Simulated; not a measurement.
# Cd2Ni4, r2SCAN: a self-consistent calculation at fixed positions

Program: an electronic-structure code (development build), plane waves with its own PAW datasets. The cell is a known structure type with other elements put in, then strained and with its atoms displaced. It was generated, and needn't be a real material.

## Input

Lengths are in Å, energies in eV and positions fractional. Keys for the starting density, mixing and convergence are left out.

```yaml
crystal:
  lattice:
    - [-0.000114, 3.512318, 3.515824]
    - [3.497841, -5.4e-05, 3.515764]
    - [3.509872, 3.524289, -0.012085]
  atoms:
    - { symbol: Cd, position: [0.015385, 0.003567, 0.985918] }
    - { symbol: Cd, position: [0.239153, 0.243362, 0.257595] }
    - { symbol: Ni, position: [0.623648, 0.628917, 0.613887] }
    - { symbol: Ni, position: [0.126992, 0.61282, 0.63645] }
    - { symbol: Ni, position: [0.61503, 0.633522, 0.128565] }
    - { symbol: Ni, position: [0.61513, 0.139668, 0.629901] }
kpoints:
  mp_grid: { grid: [5, 5, 5], shift: [0.5, 0.0, 0.5] }
magnetization:
  spin_polarized: false
scf:
  occupations: { method: fermi_dirac }
  lower_state_search: "off"
hamiltonian:
  pseudopotentials: { kind: paw }
  xc: r2scan
basis:
  ecutwfc: 500
```

## Result

- Free energy: -39916.9323 eV per cell, -6652.8220 eV per atom (its zero depends on the PAW datasets)
- Energy extrapolated to zero smearing: -39916.8326 eV per cell
- Valence electrons: 112
- k-points at the start of the run: 63
- Spin: not polarised

Electrons near each atom are the smooth valence density's integral over a sphere (radii in Å: Cd 1.40, Ni 1.38). The spheres may overlap, only waves up to 11 Å⁻¹ are summed, and the values aren't ionic charges.

| Atom | Electrons |
|---|---|
| Cd 1 | 18.66 |
| Cd 2 | 18.65 |
| Ni 3 | 17.71 |
| Ni 4 | 17.72 |
| Ni 5 | 17.70 |
| Ni 6 | 17.72 |

Long-wave Fourier components of the smooth valence density, as its integral over the cell times exp(-iG·r), in electrons:

| h k l | d, Å | Re | Im |
|---|---|---|---|
| 0 0 1 | 4.072 | -6.50 | 7.33 |
| 1 0 0 | 4.054 | -6.39 | 2.73 |
| 0 1 0 | 4.054 | -6.17 | 4.52 |
| 1 1 1 | 4.054 | -8.32 | -4.88 |
| 1 1 0 | 3.522 | -0.61 | -3.42 |
| 1 0 1 | 3.518 | 2.26 | -0.43 |
| 0 1 1 | 3.504 | 3.60 | 0.93 |
| 0 1 -1 | 2.493 | 23.0 | 1.56 |
| 1 0 -1 | 2.488 | 23.0 | -2.18 |
| 1 1 2 | 2.487 | 23.2 | -2.34 |
| 2 1 1 | 2.485 | 23.1 | 0.14 |
| 1 2 1 | 2.480 | 23.2 | 2.12 |
| 1 -1 0 | 2.478 | 23.2 | 0.48 |
| 1 1 -1 | 2.127 | 28.8 | -25.4 |

This state isn't known to be the ground state.
